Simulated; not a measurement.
# InAg2Pr, r2SCAN: a self-consistent calculation at fixed positions

Program: an electronic-structure code (development build), plane waves with its own PAW datasets. The cell is a known structure type with other elements put in, at an estimated volume. It was generated, and needn't be a real material.

## Input

Lengths are in Å, energies in eV and positions fractional. Keys for the starting density, mixing and convergence are left out.

```yaml
crystal:
  lattice:
    - [0.0, 3.555686, 3.555686]
    - [3.555686, 0.0, 3.555686]
    - [3.555686, 3.555686, 0.0]
  atoms:
    - { symbol: In, position: [0.5, 0.5, 0.5] }
    - { symbol: Ag, position: [0.25, 0.25, 0.25] }
    - { symbol: Ag, position: [0.75, 0.75, 0.75] }
    - { symbol: Pr, position: [0.0, 0.0, 0.0] }
kpoints:
  mp_grid: { grid: [5, 5, 5], shift: [0.0, 0.0, 0.0] }
magnetization:
  spin_polarized: false
scf:
  occupations: { method: methfessel_paxton, width: 0.1042 }
  lower_state_search: standard
hamiltonian:
  pseudopotentials: { kind: paw }
  xc: r2scan
basis:
  ecutwfc: 500
```

## Result

- Free energy: -27768.2482 eV per cell, -6942.0621 eV per atom (its zero depends on the PAW datasets)
- Energy extrapolated to zero smearing: -27768.2548 eV per cell
- Valence electrons: 64
- k-points at the start of the run: 10
- Spin: not polarised

Electrons near each atom are the smooth valence density's integral over a sphere (radii in Å: In 1.40, Ag 1.40, Pr 1.40). The spheres may overlap, only waves up to 11 Å⁻¹ are summed, and the values aren't ionic charges.

| Atom | Electrons |
|---|---|
| In 1 | 11.45 |
| Ag 2 | 18.12 |
| Ag 3 | 18.12 |
| Pr 4 | 10.39 |

Long-wave Fourier components of the smooth valence density, as its integral over the cell times exp(-iG·r), in electrons:

| h k l | d, Å | Re | Im |
|---|---|---|---|
| 0 1 0 | 4.106 | -1.59 | 0.00 |
| 1 0 0 | 4.106 | -1.59 | 0.00 |
| 1 1 1 | 4.106 | -1.59 | 0.00 |
| 0 0 1 | 4.106 | -1.59 | 0.00 |
| 0 1 1 | 3.556 | -12.7 | 0.00 |
| 1 0 1 | 3.556 | -12.7 | 0.00 |
| 1 1 0 | 3.556 | -12.7 | 0.00 |
| 1 2 1 | 2.514 | 32.2 | 0.00 |
| 2 1 1 | 2.514 | 32.2 | 0.00 |
| 0 1 -1 | 2.514 | 32.2 | 0.00 |
| 1 0 -1 | 2.514 | 32.2 | 0.00 |
| 1 1 2 | 2.514 | 32.2 | 0.00 |
| 1 -1 0 | 2.514 | 32.2 | 0.00 |
| 0 2 1 | 2.144 | -2.26 | 0.00 |

This state isn't known to be the ground state.
